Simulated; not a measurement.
# Ir2V2, a composed functional: a self-consistent calculation at fixed positions

Program: an electronic-structure code (development build), plane waves with its own PAW datasets. The cell matches entry 2310206 of the Crystallography Open Database, at 1.019 times its volume per atom.

## Input

Lengths are in Å, energies in eV and positions fractional. Keys for the starting density, mixing and convergence are left out.

```yaml
crystal:
  lattice:
    - [2.913688, 3.399219, 0.0]
    - [2.913688, -3.399219, 0.0]
    - [0.0, 0.0, -2.813563]
  atoms:
    - { symbol: Ir, position: [0.22, 0.78, 0.5] }
    - { symbol: Ir, position: [0.78, 0.22, 0.5] }
    - { symbol: V, position: [0.28, 0.28, 0.0] }
    - { symbol: V, position: [0.72, 0.72, 0.0] }
kpoints:
  mp_grid: { grid: [4, 4, 6], shift: [0.0, 0.0, 0.0] }
magnetization:
  spin_polarized: false
scf:
  occupations: { method: fermi_dirac }
  lower_state_search: "off"
hamiltonian:
  pseudopotentials: { kind: paw }
  xc: { exchange: pbe, correlation: lyp }
basis:
  ecutwfc: 420
```

## Result

- Free energy: -29670.4770 eV per cell, -7417.6193 eV per atom (its zero depends on the PAW datasets)
- Energy extrapolated to zero smearing: -29670.4104 eV per cell
- Valence electrons: 60
- k-points at the start of the run: 28
- Spin: not polarised

Electrons near each atom are the smooth valence density's integral over a sphere (radii in Å: Ir 1.40, V 1.40). The spheres may overlap, only waves up to 11 Å⁻¹ are summed, and the values aren't ionic charges.

| Atom | Electrons |
|---|---|
| Ir 1 | 16.20 |
| Ir 2 | 16.20 |
| V 3 | 12.56 |
| V 4 | 12.56 |

Long-wave Fourier components of the smooth valence density, as its integral over the cell times exp(-iG·r), in electrons:

| h k l | d, Å | Re | Im |
|---|---|---|---|
| 0 1 0 | 4.424 | 1.00 | 0.00 |
| 1 0 0 | 4.424 | 1.00 | 0.00 |
| 1 -1 0 | 3.399 | -2.44 | 0.00 |
| 1 1 0 | 2.914 | 4.19 | 0.00 |
| 0 0 1 | 2.814 | -2.72 | 0.00 |
| 0 1 1 | 2.374 | -5.38 | 0.00 |
| 0 1 -1 | 2.374 | -5.38 | 0.00 |
| 1 0 1 | 2.374 | -5.38 | 0.00 |
| 1 0 -1 | 2.374 | -5.38 | 0.00 |
| 0 2 0 | 2.212 | -24.3 | 0.00 |
| 2 0 0 | 2.212 | -24.3 | 0.00 |
| 1 -1 1 | 2.167 | 24.6 | 0.00 |
| 1 -1 -1 | 2.167 | 24.6 | 0.00 |
| 1 -2 0 | 2.112 | -8.96 | 0.00 |

This state isn't known to be the ground state.
